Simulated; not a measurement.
# Ga2H2Ba, a composed functional: a self-consistent calculation at fixed positions

Program: an electronic-structure code (development build), plane waves with its own PAW datasets. The cell is a known structure type with other elements put in, at an estimated volume. It was generated, and needn't be a real material.

## Input

Lengths are in Å, energies in eV and positions fractional. Keys for the starting density, mixing and convergence are left out.

```yaml
crystal:
  lattice:
    - [2.261766, 3.917491, 0.0]
    - [-2.261766, 3.917491, 0.0]
    - [0.0, 0.0, 4.838405]
  atoms:
    - { symbol: Ga, position: [0.3333, 0.3334, 0.4656] }
    - { symbol: Ga, position: [0.6667, 0.6666, 0.5344] }
    - { symbol: H, position: [0.3333, 0.3334, 0.1067] }
    - { symbol: H, position: [0.6667, 0.6666, 0.8933] }
    - { symbol: Ba, position: [0.0, 0.0, 0.0] }
kpoints:
  mp_grid: { grid: [5, 5, 4], shift: [0.0, 0.0, 0.0] }
magnetization:
  spin_polarized: false
scf:
  occupations: { method: gaussian, width: 0.0129 }
  lower_state_search: "off"
hamiltonian:
  pseudopotentials: { kind: paw }
  xc:
    exchange: { pbe: { weight: 1.0, kappa: 0.507, mu: 0.1533 } }
    correlation: pbe
basis:
  ecutwfc: 420
```

## Result

- Free energy: -13408.8999 eV per cell, -2681.7800 eV per atom (its zero depends on the PAW datasets)
- Energy extrapolated to zero smearing: -13408.8997 eV per cell
- Valence electrons: 38
- k-points at the start of the run: 33
- Spin: not polarised

Electrons near each atom are the smooth valence density's integral over a sphere (radii in Å: Ga 1.40, H 0.66, Ba 1.40). The spheres may overlap, only waves up to 11 Å⁻¹ are summed, and the values aren't ionic charges.

| Atom | Electrons |
|---|---|
| Ga 1 | 12.09 |
| Ga 2 | 12.09 |
| H 3 | 0.64 |
| H 4 | 0.64 |
| Ba 5 | 7.37 |

Long-wave Fourier components of the smooth valence density, as its integral over the cell times exp(-iG·r), in electrons:

| h k l | d, Å | Re | Im |
|---|---|---|---|
| 0 0 1 | 4.838 | -14.0 | 0.00 |
| 0 1 0 | 3.917 | -6.07 | 0.00 |
| 1 0 0 | 3.917 | -6.06 | 0.00 |
| 1 1 0 | 3.917 | -6.06 | 0.00 |
| 0 1 1 | 3.045 | 7.72 | 0.00 |
| 0 1 -1 | 3.045 | 16.0 | 0.00 |
| 1 0 1 | 3.045 | 7.70 | 0.00 |
| 1 0 -1 | 3.045 | 16.0 | 0.00 |
| 1 1 1 | 3.045 | 16.0 | 0.00 |
| 1 1 -1 | 3.045 | 7.70 | 0.00 |
| 0 0 2 | 2.419 | 16.8 | 0.00 |
| 1 -1 0 | 2.262 | 17.8 | 0.00 |
| 1 2 0 | 2.262 | 17.8 | 0.00 |
| 2 1 0 | 2.262 | 17.8 | 0.00 |

This state isn't known to be the ground state.
